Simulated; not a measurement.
# H4Mg2, r2SCAN: a self-consistent calculation at fixed positions

Program: an electronic-structure code (development build), plane waves with its own PAW datasets. The cell is a crystal's, with a point defect. It was generated, and needn't be a real material.

## Input

Lengths are in Å, energies in eV and positions fractional. Keys for the starting density, mixing and convergence are left out.

```yaml
crystal:
  lattice:
    - [4.58288, 0.001264, -6.2e-05]
    - [0.001264, 4.581765, -0.000784]
    - [-4.1e-05, -0.000519, 3.033636]
  atoms:
    - { symbol: H, position: [0.020438, 0.994153, 0.991321] }
    - { symbol: Mg, position: [0.527477, 0.489675, 0.460454] }
    - { symbol: H, position: [0.256644, 0.325244, 0.991433] }
    - { symbol: H, position: [0.183293, 0.772788, 0.516318] }
    - { symbol: Mg, position: [0.717166, 0.717633, 0.034894] }
    - { symbol: H, position: [0.814525, 0.150027, 0.466414] }
kpoints:
  mp_grid: { grid: [4, 4, 6], shift: [0.0, 0.0, 0.5] }
magnetization:
  spin_polarized: false
scf:
  occupations: { method: fermi_dirac }
  lower_state_search: "off"
hamiltonian:
  pseudopotentials: { kind: paw }
  xc: r2scan
basis:
  ecutwfc: 500
```

## Result

- Free energy: -3908.1282 eV per cell, -651.3547 eV per atom (its zero depends on the PAW datasets)
- Energy extrapolated to zero smearing: -3908.1168 eV per cell
- Valence electrons: 24
- k-points at the start of the run: 48
- Spin: not polarised

Electrons near each atom are the smooth valence density's integral over a sphere (radii in Å: H 0.66, Mg 1.40). The spheres may overlap, only waves up to 11 Å⁻¹ are summed, and the values aren't ionic charges.

| Atom | Electrons |
|---|---|
| H 1 | 0.52 |
| Mg 2 | 9.51 |
| H 3 | 0.58 |
| H 4 | 0.54 |
| Mg 5 | 9.33 |
| H 6 | 0.55 |

Long-wave Fourier components of the smooth valence density, as its integral over the cell times exp(-iG·r), in electrons:

| h k l | d, Å | Re | Im |
|---|---|---|---|
| 1 0 0 | 4.583 | -8.37 | 8.49 |
| 0 1 0 | 4.582 | -8.88 | 6.95 |
| 1 1 0 | 3.241 | 2.15 | -3.03 |
| 1 -1 0 | 3.239 | 14.8 | -1.25 |
| 0 0 1 | 3.034 | -0.01 | -3.25 |
| 0 1 -1 | 2.530 | 3.74 | 4.11 |
| 1 0 -1 | 2.530 | 3.14 | 2.52 |
| 1 0 1 | 2.530 | 6.82 | 6.23 |
| 0 1 1 | 2.529 | 5.98 | 7.73 |
| 2 0 0 | 2.291 | -0.66 | -4.64 |
| 0 2 0 | 2.291 | -0.01 | -1.56 |
| 1 1 -1 | 2.215 | -11.4 | -1.22 |
| 1 1 1 | 2.215 | -12.8 | -1.91 |
| 1 -1 1 | 2.215 | 1.61 | -1.35 |

This state isn't known to be the ground state.
